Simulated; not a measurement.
# CsTeO3, r2SCAN: a self-consistent calculation at fixed positions

Program: an electronic-structure code (development build), plane waves with its own PAW datasets. The cell is a known structure type with other elements put in, at an estimated volume. It was generated, and needn't be a real material.

## Input

Lengths are in Å, energies in eV and positions fractional. Keys for the starting density, mixing and convergence are left out.

```yaml
crystal:
  lattice:
    - [4.722237, 0.0, 0.0]
    - [0.0, 4.722237, 0.0]
    - [0.0, 0.0, 4.722237]
  atoms:
    - { symbol: Cs, position: [0.0, 0.0, 0.0] }
    - { symbol: Te, position: [0.5, 0.5, 0.5] }
    - { symbol: O, position: [0.5, 0.5, 0.0] }
    - { symbol: O, position: [0.0, 0.5, 0.5] }
    - { symbol: O, position: [0.5, 0.0, 0.5] }
kpoints:
  mp_grid: { grid: [4, 4, 4], shift: [0.5, 0.5, 0.5] }
magnetization:
  spin_polarized: false
scf:
  occupations: { method: fermi_dirac }
  lower_state_search: "off"
hamiltonian:
  pseudopotentials: { kind: paw }
  xc: r2scan
basis:
  ecutwfc: 500
```

## Result

- Free energy: -14381.8720 eV per cell, -2876.3744 eV per atom (its zero depends on the PAW datasets)
- Energy extrapolated to zero smearing: -14381.7793 eV per cell
- Valence electrons: 43
- k-points at the start of the run: 4
- Spin: not polarised

Electrons near each atom are the smooth valence density's integral over a sphere (radii in Å: Cs 1.40, Te 1.40, O 0.95). The spheres may overlap, only waves up to 11 Å⁻¹ are summed, and the values aren't ionic charges.

| Atom | Electrons |
|---|---|
| Cs 1 | 6.69 |
| Te 2 | 13.51 |
| O 3 | 5.44 |
| O 4 | 5.44 |
| O 5 | 5.44 |

Long-wave Fourier components of the smooth valence density, as its integral over the cell times exp(-iG·r), in electrons:

| h k l | d, Å | Re | Im |
|---|---|---|---|
| 0 0 1 | 4.722 | -11.9 | 0.00 |
| 0 1 0 | 4.722 | -11.9 | 0.00 |
| 1 0 0 | 4.722 | -11.9 | 0.00 |
| 0 1 1 | 3.339 | 8.74 | 0.00 |
| 0 1 -1 | 3.339 | 8.74 | 0.00 |
| 1 0 1 | 3.339 | 8.74 | 0.00 |
| 1 0 -1 | 3.339 | 8.74 | 0.00 |
| 1 1 0 | 3.339 | 8.74 | 0.00 |
| 1 -1 0 | 3.339 | 8.74 | 0.00 |
| 1 1 1 | 2.726 | 6.37 | 0.00 |
| 1 1 -1 | 2.726 | 6.37 | 0.00 |
| 1 -1 1 | 2.726 | 6.37 | 0.00 |
| 1 -1 -1 | 2.726 | 6.37 | 0.00 |
| 0 0 2 | 2.361 | 19.7 | 0.00 |

This state isn't known to be the ground state.
